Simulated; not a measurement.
# Ti2N2Br2, a composed functional: a self-consistent calculation at fixed positions

Program: an electronic-structure code (development build), plane waves with its own PAW datasets. The cell is strained, with displaced atoms. It was generated, and needn't be a real material.

## Input

Lengths are in Å, energies in eV and positions fractional. Keys for the starting density, mixing and convergence are left out.

```yaml
crystal:
  lattice:
    - [3.83943, 0.003051, 0.000542]
    - [0.002602, 3.27033, 0.002707]
    - [0.00115, 0.006736, 8.153935]
  atoms:
    - { symbol: Ti, position: [0.978513, 0.512222, 0.078385], spin: 1.0 }
    - { symbol: Ti, position: [0.513567, 0.983096, 0.916966], spin: 1.0 }
    - { symbol: "N", position: [0.98549, 0.989686, 0.936762] }
    - { symbol: "N", position: [0.496375, 0.489353, 0.029401] }
    - { symbol: Br, position: [0.985776, 0.997177, 0.316941] }
    - { symbol: Br, position: [0.526179, 0.527204, 0.663122] }
kpoints:
  mp_grid: { grid: [3, 3, 1], shift: [0, 0, 0] }
magnetization:
  spin_polarized: true
scf:
  occupations: { method: gaussian, width: 0.2583 }
hamiltonian:
  pseudopotentials: { kind: paw }
  xc: { preset: r2scan0, exx: 0.187 }
basis:
  ecutwfc: 500
```

## Result

The hybrid ran on the mesh above. Its free energy and density were then corrected to a 5×6×3 mesh, by adding the change that an r2SCAN run showed between the two meshes.

- Free energy: -11369.6955 eV per cell, -1894.9493 eV per atom (its zero depends on the PAW datasets)
- Valence electrons: 48
- k-points at the start of the run: 5
- Spin: collinear, with every site's spin moment under 0.01 μB

Electrons near each atom are the smooth valence density's integral over a sphere (radii in Å: Ti 1.40, N 1.02, Br 1.40). The spheres may overlap, only waves up to 11 Å⁻¹ are summed, and the values aren't ionic charges.

| Atom | Electrons |
|---|---|
| Ti 1 | 11.77 |
| Ti 2 | 12.22 |
| N 3 | 5.17 |
| N 4 | 5.27 |
| Br 5 | 6.18 |
| Br 6 | 6.16 |

Long-wave Fourier components of the smooth valence density, as the integral over the cell of the density times exp(-iG·r), in electrons:

| h k l | d, Å | Re | Im |
|---|---|---|---|
| 0 0 1 | 8.154 | 22.4 | 0.96 |
| 0 0 2 | 4.077 | 11.0 | 1.05 |
| 1 0 0 | 3.839 | -0.07 | 3.20 |
| 1 0 1 | 3.474 | -0.01 | -10.4 |
| 1 0 -1 | 3.473 | 0.41 | 13.1 |
| 0 1 0 | 3.270 | 0.02 | 2.06 |
| 0 1 1 | 3.037 | -0.66 | 4.63 |
| 0 1 -1 | 3.034 | 0.63 | -2.89 |
| 1 0 2 | 2.796 | -0.81 | -3.36 |
| 1 0 -2 | 2.795 | -1.20 | 4.61 |
| 0 0 3 | 2.718 | 9.32 | 2.24 |
| 0 1 2 | 2.553 | -1.57 | 17.4 |
| 0 1 -2 | 2.549 | -1.31 | -16.5 |
| 1 1 0 | 2.492 | -2.68 | -0.16 |

This state isn't known to be the ground state. A hybrid can settle in a wrong state on a partly filled d or f shell, so these values are doubtful.
